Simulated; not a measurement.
# Cu2F4, B3LYP: a self-consistent calculation at fixed positions

Program: an electronic-structure code (development build), plane waves with its own PAW datasets. The cell is a known structure type with other elements put in, at an estimated volume. It was generated, and needn't be a real material.

## Input

Lengths are in Å, energies in eV and positions fractional. Keys for the starting density, mixing and convergence are left out.

```yaml
crystal:
  lattice:
    - [4.81965886, 0.0, 0.0]
    - [0.0, 4.81965886, 0.0]
    - [0.0, 0.0, 3.29097298]
  atoms:
    - { symbol: Cu, position: [0.0, 0.0, 0.0], spin: 1.0 }
    - { symbol: Cu, position: [0.5, 0.5, 0.5], spin: -1.0 }
    - { symbol: F, position: [0.302, 0.302, 0.0] }
    - { symbol: F, position: [0.198, 0.802, 0.5] }
    - { symbol: F, position: [0.698, 0.698, 0.0] }
    - { symbol: F, position: [0.802, 0.198, 0.5] }
kpoints:
  mp_grid: { grid: [4, 4, 6], shift: [0, 0, 0] }
magnetization:
  spin_polarized: true
scf:
  occupations: { method: cold, width: 0.0302 }
hamiltonian:
  pseudopotentials: { kind: paw }
  xc: b3lyp
basis:
  ecutwfc: 420
```

## Result

- Free energy: -16507.0087 eV per cell, -2751.1681 eV per atom (its zero depends on the PAW datasets)
- Energy extrapolated to zero smearing: -16507.0087 eV per cell
- Valence electrons: 66
- k-points at the start of the run: 28
- Spin: collinear
- Total spin moment of the cell: about 0.0 μB

Electrons near each atom are the smooth valence density's integral over a sphere (radii in Å: Cu 1.40, F 0.96). The spheres may overlap, only waves up to 11 Å⁻¹ are summed, and the values aren't ionic charges. The spin moments are the program's own, from other spheres that don't overlap.

| Atom | Electrons | Spin moment, μB |
|---|---|---|
| Cu 1 | 18.18 | 0.83 |
| Cu 2 | 18.19 | -0.83 |
| F 3 | 6.73 | 0.03 |
| F 4 | 6.73 | -0.03 |
| F 5 | 6.73 | 0.03 |
| F 6 | 6.73 | -0.03 |

Long-wave Fourier components of the smooth valence density, as its integral over the cell times exp(-iG·r), in electrons:

| h k l | d, Å | Re | Im |
|---|---|---|---|
| 1 1 0 | 3.408 | 32.4 | 0.00 |
| 1 -1 0 | 3.408 | 32.4 | 0.00 |
| 0 1 1 | 2.718 | 20.7 | 0.00 |
| 0 1 -1 | 2.718 | 20.7 | 0.00 |
| 1 0 1 | 2.718 | 20.7 | 0.00 |
| 1 0 -1 | 2.718 | 20.7 | 0.00 |
| 0 2 0 | 2.410 | 10.7 | 0.00 |
| 2 0 0 | 2.410 | 10.7 | 0.00 |
| 1 1 1 | 2.367 | -16.8 | 0.00 |
| 1 1 -1 | 2.367 | -16.8 | 0.00 |
| 1 -1 1 | 2.367 | 16.8 | 0.00 |
| 1 -1 -1 | 2.367 | 16.8 | 0.00 |
| 1 2 0 | 2.155 | 10.1 | 0.00 |
| 1 -2 0 | 2.155 | -10.1 | 0.00 |

This state isn't known to be the ground state.
